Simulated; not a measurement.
# V2O4, r2SCAN: a self-consistent calculation at fixed positions

Program: an electronic-structure code (development build), plane waves with its own PAW datasets. The cell is a known structure type with other elements put in, at an estimated volume. It was generated, and needn't be a real material.

## Input

Lengths are in Å, energies in eV and positions fractional. Keys for the starting density, mixing and convergence are left out.

```yaml
crystal:
  lattice:
    - [4.63462853, 0.0, 0.0]
    - [0.0, 4.63462853, 0.0]
    - [0.0, 0.0, 3.04658083]
  atoms:
    - { symbol: V, position: [0.0, 0.0, 0.0], spin: 1.0 }
    - { symbol: V, position: [0.5, 0.5, 0.5], spin: 1.0 }
    - { symbol: O, position: [0.304, 0.304, 0.0] }
    - { symbol: O, position: [0.696, 0.696, 0.0] }
    - { symbol: O, position: [0.804, 0.196, 0.5] }
    - { symbol: O, position: [0.196, 0.804, 0.5] }
kpoints:
  mp_grid: { grid: [4, 4, 6], shift: [0.5, 0.5, 0.5] }
magnetization:
  spin_polarized: true
scf:
  occupations: { method: fermi_dirac }
hamiltonian:
  pseudopotentials: { kind: paw }
  xc: r2scan
basis:
  ecutwfc: 500
```

## Result

- Free energy: -8113.2022 eV per cell, -1352.2004 eV per atom (its zero depends on the PAW datasets)
- Energy extrapolated to zero smearing: -8113.1457 eV per cell
- Valence electrons: 50
- k-points at the start of the run: 9
- Spin: collinear
- Total spin moment of the cell: about 2.0 μB

Electrons near each atom are the smooth valence density's integral over a sphere (radii in Å: V 1.40, O 0.95). The spheres may overlap, only waves up to 11 Å⁻¹ are summed, and the values aren't ionic charges. The spin moments are the program's own, from other spheres that don't overlap.

| Atom | Electrons | Spin moment, μB |
|---|---|---|
| V 1 | 12.70 | 0.96 |
| V 2 | 12.70 | 0.96 |
| O 3 | 5.70 | -0.10 |
| O 4 | 5.70 | -0.10 |
| O 5 | 5.70 | -0.10 |
| O 6 | 5.70 | -0.10 |

Long-wave Fourier components of the smooth valence density, as its integral over the cell times exp(-iG·r), in electrons:

| h k l | d, Å | Re | Im |
|---|---|---|---|
| 1 1 0 | 3.277 | 19.2 | 0.00 |
| 1 -1 0 | 3.277 | 19.2 | 0.00 |
| 0 1 1 | 2.546 | 9.03 | 0.00 |
| 0 1 -1 | 2.546 | 9.03 | 0.00 |
| 1 0 1 | 2.546 | 9.03 | 0.00 |
| 1 0 -1 | 2.546 | 9.03 | 0.00 |
| 0 2 0 | 2.317 | 2.02 | 0.00 |
| 2 0 0 | 2.317 | 2.02 | 0.00 |
| 1 1 1 | 2.231 | -12.3 | 0.00 |
| 1 1 -1 | 2.231 | -12.3 | 0.00 |
| 1 -1 1 | 2.231 | 12.3 | 0.00 |
| 1 -1 -1 | 2.231 | 12.3 | 0.00 |
| 1 2 0 | 2.073 | 7.63 | 0.00 |
| 1 -2 0 | 2.073 | -7.63 | 0.00 |

This state isn't known to be the ground state.
